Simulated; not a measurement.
# Se2V2O6, r2SCAN: a self-consistent calculation at fixed positions

Program: an electronic-structure code (development build), plane waves with its own PAW datasets. The cell is a known structure type with other elements put in, at an estimated volume. It was generated, and needn't be a real material.

## Input

Lengths are in Å, energies in eV and positions fractional. Keys for the starting density, mixing and convergence are left out.

```yaml
crystal:
  lattice:
    - [3.840885, 0.0, 0.0]
    - [0.0, 6.338587, 0.0]
    - [-0.673577, 0.0, 5.992765]
  atoms:
    - { symbol: Se, position: [0.56076, 0.25, 0.32661] }
    - { symbol: Se, position: [0.43924, 0.75, 0.67339] }
    - { symbol: V, position: [0.0, 0.0, 0.0] }
    - { symbol: V, position: [0.0, 0.5, 0.0] }
    - { symbol: O, position: [0.2979, 0.0407, 0.2873] }
    - { symbol: O, position: [0.7021, 0.5407, 0.7127] }
    - { symbol: O, position: [0.7021, 0.9593, 0.7127] }
    - { symbol: O, position: [0.2979, 0.4593, 0.2873] }
    - { symbol: O, position: [0.7088, 0.25, 0.0602] }
    - { symbol: O, position: [0.2912, 0.75, 0.9398] }
kpoints:
  mp_grid: { grid: [5, 3, 3], shift: [0.0, 0.0, 0.0] }
magnetization:
  spin_polarized: false
scf:
  occupations: { method: cold, width: 0.0641 }
  lower_state_search: "off"
hamiltonian:
  pseudopotentials: { kind: paw }
  xc: r2scan
basis:
  ecutwfc: 500
```

## Result

- Free energy: -20194.9321 eV per cell, -2019.4932 eV per atom (its zero depends on the PAW datasets)
- Energy extrapolated to zero smearing: -20194.9336 eV per cell
- Valence electrons: 94
- k-points at the start of the run: 16
- Spin: not polarised

Electrons near each atom are the smooth valence density's integral over a sphere (radii in Å: Se 1.40, V 1.40, O 0.95). The spheres may overlap, only waves up to 11 Å⁻¹ are summed, and the values aren't ionic charges.

| Atom | Electrons |
|---|---|
| Se 1 | 16.83 |
| Se 2 | 16.83 |
| V 3 | 12.46 |
| V 4 | 12.46 |
| O 5 | 5.84 |
| O 6 | 5.84 |
| O 7 | 5.84 |
| O 8 | 5.84 |
| O 9 | 5.83 |
| O 10 | 5.83 |

Long-wave Fourier components of the smooth valence density, as its integral over the cell times exp(-iG·r), in electrons:

| h k l | d, Å | Re | Im |
|---|---|---|---|
| 0 0 1 | 5.993 | 14.7 | 0.00 |
| 0 1 1 | 4.355 | -31.5 | 0.00 |
| 0 1 -1 | 4.355 | 31.5 | 0.00 |
| 1 0 0 | 3.817 | -11.9 | 0.00 |
| 1 0 -1 | 3.396 | 33.5 | 0.00 |
| 1 1 0 | 3.270 | 12.9 | 0.00 |
| 1 -1 0 | 3.270 | -12.9 | 0.00 |
| 0 2 0 | 3.169 | 1.98 | 0.00 |
| 1 0 1 | 3.068 | 18.6 | 0.00 |
| 0 0 2 | 2.996 | -4.60 | 0.00 |
| 1 1 -1 | 2.993 | -14.4 | 0.00 |
| 1 -1 -1 | 2.993 | 14.4 | 0.00 |
| 0 2 1 | 2.802 | 13.8 | 0.00 |
| 0 2 -1 | 2.802 | 13.8 | 0.00 |

This state isn't known to be the ground state.
